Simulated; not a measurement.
# Nb5Te4, a composed functional: a self-consistent calculation at fixed positions

Program: an electronic-structure code (development build), plane waves with its own PAW datasets. The cell matches entry 1522884 of the Crystallography Open Database, at 1.016 times its volume per atom.

## Input

Lengths are in Å, energies in eV and positions fractional. Keys for the starting density, mixing and convergence are left out.

```yaml
crystal:
  lattice:
    - [0.0, 0.0, 3.738605]
    - [5.141914, -5.141914, 1.869303]
    - [5.141914, 5.141914, -1.869303]
  atoms:
    - { symbol: Nb, position: [0.0, 0.0, 0.0] }
    - { symbol: Nb, position: [0.38, 0.93, 0.69] }
    - { symbol: Nb, position: [0.31, 0.31, 0.93] }
    - { symbol: Nb, position: [0.62, 0.07, 0.31] }
    - { symbol: Nb, position: [0.69, 0.69, 0.07] }
    - { symbol: Te, position: [0.28, 0.78, 0.34] }
    - { symbol: Te, position: [0.06, 0.66, 0.78] }
    - { symbol: Te, position: [0.72, 0.22, 0.66] }
    - { symbol: Te, position: [0.94, 0.34, 0.22] }
kpoints:
  mp_grid: { grid: [5, 3, 3], shift: [0.0, 0.0, 0.0] }
magnetization:
  spin_polarized: false
scf:
  occupations: { method: fermi_dirac }
  lower_state_search: "off"
hamiltonian:
  pseudopotentials: { kind: paw }
  xc:
    exchange: { pbe: { weight: 1.0, kappa: 0.955, mu: 0.2286 } }
    correlation: lyp
basis:
  ecutwfc: 420
```

## Result

- Free energy: -50741.5885 eV per cell, -5637.9543 eV per atom (its zero depends on the PAW datasets)
- Energy extrapolated to zero smearing: -50741.4968 eV per cell
- Valence electrons: 129
- k-points at the start of the run: 23
- Spin: not polarised

Electrons near each atom are the smooth valence density's integral over a sphere (radii in Å: Nb 1.40, Te 1.40). The spheres may overlap, only waves up to 11 Å⁻¹ are summed, and the values aren't ionic charges.

| Atom | Electrons |
|---|---|
| Nb 1 | 11.47 |
| Nb 2 | 11.45 |
| Nb 3 | 11.45 |
| Nb 4 | 11.45 |
| Nb 5 | 11.45 |
| Te 6 | 14.40 |
| Te 7 | 14.40 |
| Te 8 | 14.40 |
| Te 9 | 14.40 |

Long-wave Fourier components of the smooth valence density, as its integral over the cell times exp(-iG·r), in electrons:

| h k l | d, Å | Re | Im |
|---|---|---|---|
| 0 0 1 | 7.272 | 13.8 | 0.00 |
| 0 1 0 | 7.272 | 13.8 | 0.00 |
| 0 1 1 | 5.142 | -8.53 | 0.00 |
| 0 1 -1 | 5.142 | -8.53 | 0.00 |
| 0 0 2 | 3.636 | -22.8 | 0.00 |
| 0 2 0 | 3.636 | -22.8 | 0.00 |
| 1 0 -1 | 3.514 | 6.16 | 0.00 |
| 1 1 0 | 3.514 | 6.16 | 0.00 |
| 1 1 -1 | 3.514 | 6.16 | 0.00 |
| 1 0 0 | 3.514 | 6.15 | 0.00 |
| 0 1 2 | 3.252 | -6.53 | 0.00 |
| 0 1 -2 | 3.252 | 11.8 | 0.00 |
| 0 2 1 | 3.252 | 11.8 | 0.00 |
| 0 2 -1 | 3.252 | -6.53 | 0.00 |

This state isn't known to be the ground state.
